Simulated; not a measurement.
# GeCu2Se4Ag, r2SCAN: a self-consistent calculation at fixed positions

Program: an electronic-structure code (development build), plane waves with its own PAW datasets. The cell is a known structure type with other elements put in, at an estimated volume. It was generated, and needn't be a real material.

## Input

Lengths are in Å, energies in eV and positions fractional. Keys for the starting density, mixing and convergence are left out.

```yaml
crystal:
  lattice:
    - [0.0, 5.68089, 0.0]
    - [5.68089, 0.0, 0.0]
    - [2.840445, 2.840445, -5.461934]
  atoms:
    - { symbol: Ge, position: [0.5, 0.5, 0.0] }
    - { symbol: Cu, position: [0.25, 0.75, 0.5] }
    - { symbol: Cu, position: [0.75, 0.25, 0.5] }
    - { symbol: Se, position: [0.4042, 0.4042, 0.7326] }
    - { symbol: Se, position: [0.5958, 0.1368, 0.2674] }
    - { symbol: Se, position: [0.8632, 0.8632, 0.7326] }
    - { symbol: Se, position: [0.1368, 0.5958, 0.2674] }
    - { symbol: Ag, position: [0.0, 0.0, 0.0] }
kpoints:
  mp_grid: { grid: [4, 4, 4], shift: [0.0, 0.0, 0.5] }
magnetization:
  spin_polarized: false
scf:
  occupations: { method: cold, width: 0.0167 }
  lower_state_search: "off"
hamiltonian:
  pseudopotentials: { kind: paw }
  xc: r2scan
basis:
  ecutwfc: 500
```

## Result

- Free energy: -47083.9596 eV per cell, -5885.4950 eV per atom (its zero depends on the PAW datasets)
- Energy extrapolated to zero smearing: -47083.9594 eV per cell
- Valence electrons: 135
- k-points at the start of the run: 11
- Spin: not polarised

Electrons near each atom are the smooth valence density's integral over a sphere (radii in Å: Ge 1.40, Cu 1.40, Se 1.40, Ag 1.40). The spheres may overlap, only waves up to 11 Å⁻¹ are summed, and the values aren't ionic charges.

| Atom | Electrons |
|---|---|
| Ge 1 | 13.15 |
| Cu 2 | 18.61 |
| Cu 3 | 18.61 |
| Se 4 | 15.19 |
| Se 5 | 15.19 |
| Se 6 | 15.19 |
| Se 7 | 15.19 |
| Ag 8 | 18.02 |

Long-wave Fourier components of the smooth valence density, as its integral over the cell times exp(-iG·r), in electrons:

| h k l | d, Å | Re | Im |
|---|---|---|---|
| 0 0 1 | 5.462 | -12.1 | 0.00 |
| 0 1 0 | 5.040 | -0.33 | 0.00 |
| 0 1 1 | 5.040 | -0.33 | 0.00 |
| 1 0 0 | 5.040 | -0.33 | 0.00 |
| 1 0 1 | 5.040 | -0.33 | 0.00 |
| 1 1 1 | 4.017 | -5.67 | 0.00 |
| 1 -1 0 | 4.017 | -5.67 | 0.00 |
| 1 1 0 | 3.236 | 53.3 | 44.6 |
| 1 1 2 | 3.236 | 53.3 | -44.6 |
| 1 -1 1 | 3.236 | 53.3 | 44.6 |
| 1 -1 -1 | 3.236 | 53.3 | -44.6 |
| 0 1 2 | 3.066 | 7.84 | 0.00 |
| 0 1 -1 | 3.066 | 7.84 | 0.00 |
| 1 0 2 | 3.066 | 7.84 | 0.00 |

This state isn't known to be the ground state.
